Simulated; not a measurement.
# Te4Th2I4, r2SCAN: a self-consistent calculation at fixed positions

Program: an electronic-structure code (development build), plane waves with its own PAW datasets. The cell matches entry 1526370 of the Crystallography Open Database, at 0.972 times its volume per atom.

## Input

Lengths are in Å, energies in eV and positions fractional. Keys for the starting density, mixing and convergence are left out.

```yaml
crystal:
  lattice:
    - [3.7846544, 7.09981753, 0.0]
    - [3.7846544, -7.09981753, 0.0]
    - [2.77640702, 0.0, -7.13215696]
  atoms:
    - { symbol: Te, position: [0.1343, 0.1343, 0.6549] }
    - { symbol: Te, position: [0.8657, 0.8657, 0.3451] }
    - { symbol: Th, position: [0.1415, 0.8585, 0.0] }
    - { symbol: Th, position: [0.8585, 0.1415, 0.0] }
    - { symbol: Te, position: [0.6537, 0.6537, 0.125] }
    - { symbol: Te, position: [0.3463, 0.3463, 0.875] }
    - { symbol: I, position: [0.4366, 0.0212, 0.2549] }
    - { symbol: I, position: [0.9788, 0.5634, 0.7451] }
    - { symbol: I, position: [0.5634, 0.9788, 0.7451] }
    - { symbol: I, position: [0.0212, 0.4366, 0.2549] }
kpoints:
  mp_grid: { grid: [3, 3, 3], shift: [0.5, 0.5, 0.0] }
magnetization:
  spin_polarized: false
scf:
  occupations: { method: fermi_dirac }
  lower_state_search: "off"
hamiltonian:
  pseudopotentials: { kind: paw }
  xc: r2scan
basis:
  ecutwfc: 500
```

## Result

- Free energy: -84592.2326 eV per cell, -8459.2233 eV per atom (its zero depends on the PAW datasets)
- Energy extrapolated to zero smearing: -84592.2312 eV per cell
- Valence electrons: 156
- k-points at the start of the run: 10
- Spin: not polarised

Electrons near each atom are the smooth valence density's integral over a sphere (radii in Å: Te 1.40, Th 1.40, I 1.40). The spheres may overlap, only waves up to 11 Å⁻¹ are summed, and the values aren't ionic charges.

| Atom | Electrons |
|---|---|
| Te 1 | 14.16 |
| Te 2 | 14.16 |
| Th 3 | 8.48 |
| Th 4 | 8.48 |
| Te 5 | 14.16 |
| Te 6 | 14.16 |
| I 7 | 15.17 |
| I 8 | 15.17 |
| I 9 | 15.17 |
| I 10 | 15.17 |

Long-wave Fourier components of the smooth valence density, as its integral over the cell times exp(-iG·r), in electrons:

| h k l | d, Å | Re | Im |
|---|---|---|---|
| 0 0 1 | 7.132 | 21.1 | 0.00 |
| 1 -1 0 | 7.100 | 0.66 | 0.00 |
| 0 1 0 | 6.317 | 15.9 | 0.00 |
| 1 0 0 | 6.317 | 15.9 | 0.00 |
| 0 1 1 | 5.745 | 6.95 | 0.00 |
| 1 0 1 | 5.745 | 6.95 | 0.00 |
| 1 -1 -1 | 5.032 | 2.20 | 0.00 |
| 1 -1 1 | 5.032 | 2.20 | 0.00 |
| 0 1 -1 | 4.112 | -25.3 | 0.00 |
| 1 0 -1 | 4.112 | -25.3 | 0.00 |
| 1 -2 0 | 3.930 | -12.6 | 0.00 |
| 2 -1 0 | 3.930 | -12.6 | 0.00 |
| 1 -2 -1 | 3.780 | 34.0 | 0.00 |
| 2 -1 1 | 3.780 | 34.0 | 0.00 |

This state isn't known to be the ground state.
